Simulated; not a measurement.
# SeRu3, PBE: a self-consistent calculation at fixed positions

Program: an electronic-structure code (development build), plane waves with its own PAW datasets. The cell is a known structure type with other elements put in, then strained and with its atoms displaced. It was generated, and needn't be a real material.

## Input

Lengths are in Å, energies in eV and positions fractional. Keys for the starting density, mixing and convergence are left out.

```yaml
crystal:
  lattice:
    - [3.957784, -0.019879, 0.018898]
    - [-0.019879, 3.894271, -0.061739]
    - [0.018898, -0.061739, 3.905215]
  atoms:
    - { symbol: Se, position: [0.97182, 0.962262, 0.998426] }
    - { symbol: Ru, position: [0.978919, 0.502101, 0.493924] }
    - { symbol: Ru, position: [0.454887, 0.937132, 0.521962] }
    - { symbol: Ru, position: [0.446685, 0.533139, 0.971306] }
kpoints:
  mp_grid: { grid: [5, 5, 5], shift: [0.0, 0.5, 0.5] }
magnetization:
  spin_polarized: false
scf:
  occupations: { method: fermi_dirac }
  lower_state_search: "off"
hamiltonian:
  pseudopotentials: { kind: paw }
  xc: pbe
basis:
  ecutwfc: 420
```

## Result

- Free energy: -23102.5161 eV per cell, -5775.6290 eV per atom (its zero depends on the PAW datasets)
- Energy extrapolated to zero smearing: -23102.4264 eV per cell
- Valence electrons: 64
- k-points at the start of the run: 63
- Spin: not polarised

Electrons near each atom are the smooth valence density's integral over a sphere (radii in Å: Se 1.40, Ru 1.40). The spheres may overlap, only waves up to 11 Å⁻¹ are summed, and the values aren't ionic charges.

| Atom | Electrons |
|---|---|
| Se 1 | 15.22 |
| Ru 2 | 15.26 |
| Ru 3 | 15.33 |
| Ru 4 | 15.36 |

Long-wave Fourier components of the smooth valence density, as its integral over the cell times exp(-iG·r), in electrons:

| h k l | d, Å | Re | Im |
|---|---|---|---|
| 1 0 0 | 3.958 | 1.51 | -3.45 |
| 0 0 1 | 3.904 | 0.60 | 3.41 |
| 0 1 0 | 3.893 | -0.33 | 10.0 |
| 0 1 -1 | 2.801 | 2.95 | 0.68 |
| 1 0 1 | 2.792 | 2.32 | -2.76 |
| 1 -1 0 | 2.789 | 0.11 | 3.79 |
| 1 0 -1 | 2.766 | 0.52 | 3.17 |
| 1 1 0 | 2.761 | 2.44 | -1.43 |
| 0 1 1 | 2.714 | 1.35 | 0.68 |
| 1 -1 1 | 2.301 | 28.1 | 3.87 |
| 1 1 -1 | 2.272 | 26.9 | 8.73 |
| 1 -1 -1 | 2.239 | 28.7 | 2.81 |
| 1 1 1 | 2.238 | 27.1 | 10.2 |
| 2 0 0 | 1.979 | 21.9 | 10.7 |

This state isn't known to be the ground state.
